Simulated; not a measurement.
# Br6Sc2, r2SCAN: a self-consistent calculation at fixed positions

Program: an electronic-structure code (development build), plane waves with its own PAW datasets. The cell is a known structure type with other elements put in, then strained and with its atoms displaced. It was generated, and needn't be a real material.

## Input

Lengths are in Å, energies in eV and positions fractional. Keys for the starting density, mixing and convergence are left out.

```yaml
crystal:
  lattice:
    - [3.396272, 5.862127, 0.013859]
    - [-3.392211, 5.859782, -0.022982]
    - [0.032849, -3.912193, 6.216386]
  atoms:
    - { symbol: Br, position: [0.093475, 0.434512, 0.236318] }
    - { symbol: Br, position: [0.789705, 0.044932, 0.251939] }
    - { symbol: Br, position: [0.470185, 0.713902, 0.261196] }
    - { symbol: Br, position: [0.955506, 0.55191, 0.759541] }
    - { symbol: Br, position: [0.282203, 0.913262, 0.736828] }
    - { symbol: Br, position: [0.633967, 0.187445, 0.774724] }
    - { symbol: Sc, position: [0.370674, 0.380145, 0.071934] }
    - { symbol: Sc, position: [0.718238, 0.632731, 0.033262] }
kpoints:
  mp_grid: { grid: [3, 3, 3], shift: [0.0, 0.0, 0.5] }
magnetization:
  spin_polarized: false
scf:
  occupations: { method: methfessel_paxton, width: 0.2044 }
  lower_state_search: "off"
hamiltonian:
  pseudopotentials: { kind: paw }
  xc: r2scan
basis:
  ecutwfc: 500
```

## Result

- Free energy: -21051.8001 eV per cell, -2631.4750 eV per atom (its zero depends on the PAW datasets)
- Energy extrapolated to zero smearing: -21051.8001 eV per cell
- Valence electrons: 64
- k-points at the start of the run: 14
- Spin: not polarised

Electrons near each atom are the smooth valence density's integral over a sphere (radii in Å: Br 1.40, Sc 1.40). The spheres may overlap, only waves up to 11 Å⁻¹ are summed, and the values aren't ionic charges.

| Atom | Electrons |
|---|---|
| Br 1 | 6.27 |
| Br 2 | 6.11 |
| Br 3 | 6.25 |
| Br 4 | 6.07 |
| Br 5 | 6.04 |
| Br 6 | 6.05 |
| Sc 7 | 9.56 |
| Sc 8 | 9.46 |

Long-wave Fourier components of the smooth valence density, as its integral over the cell times exp(-iG·r), in electrons:

| h k l | d, Å | Re | Im |
|---|---|---|---|
| 0 0 1 | 6.213 | 18.0 | -5.55 |
| 1 0 0 | 5.618 | -6.71 | 3.72 |
| 1 1 -1 | 5.594 | -8.99 | 2.41 |
| 0 1 0 | 5.585 | -11.6 | 1.60 |
| 0 1 -1 | 4.992 | -12.4 | -6.64 |
| 1 1 0 | 4.958 | -6.36 | 2.34 |
| 1 0 -1 | 4.951 | -6.41 | 0.57 |
| 1 0 1 | 3.667 | -5.25 | 5.31 |
| 1 1 -2 | 3.650 | -4.74 | -3.64 |
| 0 1 1 | 3.632 | -9.51 | 4.88 |
| 1 -1 0 | 3.394 | 2.16 | 1.09 |
| 2 1 -1 | 3.387 | 2.58 | -0.66 |
| 1 2 -1 | 3.385 | 4.37 | -1.22 |
| 0 1 -2 | 3.162 | -6.08 | -4.87 |

This state isn't known to be the ground state.
